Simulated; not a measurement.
# S2Cr4O8, r2SCAN: a self-consistent calculation at fixed positions

Program: an electronic-structure code (development build), plane waves with its own PAW datasets. The cell is a known structure type with other elements put in, at an estimated volume. It was generated, and needn't be a real material.

## Input

Lengths are in Å, energies in eV and positions fractional. Keys for the starting density, mixing and convergence are left out.

```yaml
crystal:
  lattice:
    - [0.0, 4.30069835, 4.30069835]
    - [4.30069835, 0.0, 4.30069835]
    - [4.30069835, 4.30069835, 0.0]
  atoms:
    - { symbol: S, position: [0.125, 0.125, 0.125] }
    - { symbol: S, position: [0.875, 0.875, 0.875] }
    - { symbol: Cr, position: [0.5, 0.5, 0.5] }
    - { symbol: Cr, position: [0.0, 0.5, 0.5] }
    - { symbol: Cr, position: [0.5, 0.5, 0.0] }
    - { symbol: Cr, position: [0.5, 0.0, 0.5] }
    - { symbol: O, position: [0.2619, 0.2619, 0.2619] }
    - { symbol: O, position: [0.2857, 0.7381, 0.7381] }
    - { symbol: O, position: [0.2619, 0.2619, 0.7143] }
    - { symbol: O, position: [0.7381, 0.2857, 0.7381] }
    - { symbol: O, position: [0.7143, 0.2619, 0.2619] }
    - { symbol: O, position: [0.7381, 0.7381, 0.7381] }
    - { symbol: O, position: [0.2619, 0.7143, 0.2619] }
    - { symbol: O, position: [0.7381, 0.7381, 0.2857] }
kpoints:
  mp_grid: { grid: [4, 4, 4], shift: [0.0, 0.0, 0.0] }
magnetization:
  spin_polarized: false
scf:
  occupations: { method: fermi_dirac }
  lower_state_search: "off"
hamiltonian:
  pseudopotentials: { kind: paw }
  xc: r2scan
basis:
  ecutwfc: 500
```

## Result

- Free energy: -19880.0270 eV per cell, -1420.0019 eV per atom (its zero depends on the PAW datasets)
- Energy extrapolated to zero smearing: -19879.6977 eV per cell
- Valence electrons: 116
- k-points at the start of the run: 8
- Spin: not polarised

Electrons near each atom are the smooth valence density's integral over a sphere (radii in Å: S 1.32, Cr 1.40, O 0.95). The spheres may overlap, only waves up to 11 Å⁻¹ are summed, and the values aren't ionic charges.

| Atom | Electrons |
|---|---|
| S 1 | 5.10 |
| S 2 | 5.10 |
| Cr 3 | 13.69 |
| Cr 4 | 13.69 |
| Cr 5 | 13.69 |
| Cr 6 | 13.69 |
| O 7 | 5.66 |
| O 8 | 5.66 |
| O 9 | 5.66 |
| O 10 | 5.66 |
| O 11 | 5.66 |
| O 12 | 5.66 |
| O 13 | 5.66 |
| O 14 | 5.66 |

Long-wave Fourier components of the smooth valence density, as its integral over the cell times exp(-iG·r), in electrons:

| h k l | d, Å | Re | Im |
|---|---|---|---|
| 0 0 1 | 4.966 | -22.3 | 0.00 |
| 0 1 0 | 4.966 | -22.3 | 0.00 |
| 1 0 0 | 4.966 | -22.3 | 0.00 |
| 1 1 1 | 4.966 | 22.3 | 0.00 |
| 0 1 -1 | 3.041 | 5.72 | 0.00 |
| 1 0 -1 | 3.041 | 5.72 | 0.00 |
| 1 1 2 | 3.041 | -5.72 | 0.00 |
| 1 2 1 | 3.041 | -5.72 | 0.00 |
| 1 -1 0 | 3.041 | 5.72 | 0.00 |
| 2 1 1 | 3.041 | -5.72 | 0.00 |
| 0 1 2 | 2.593 | -18.1 | 0.00 |
| 0 2 1 | 2.593 | -18.1 | 0.00 |
| 1 0 2 | 2.593 | -18.1 | 0.00 |
| 1 1 -1 | 2.593 | 18.1 | 0.00 |

This state isn't known to be the ground state.
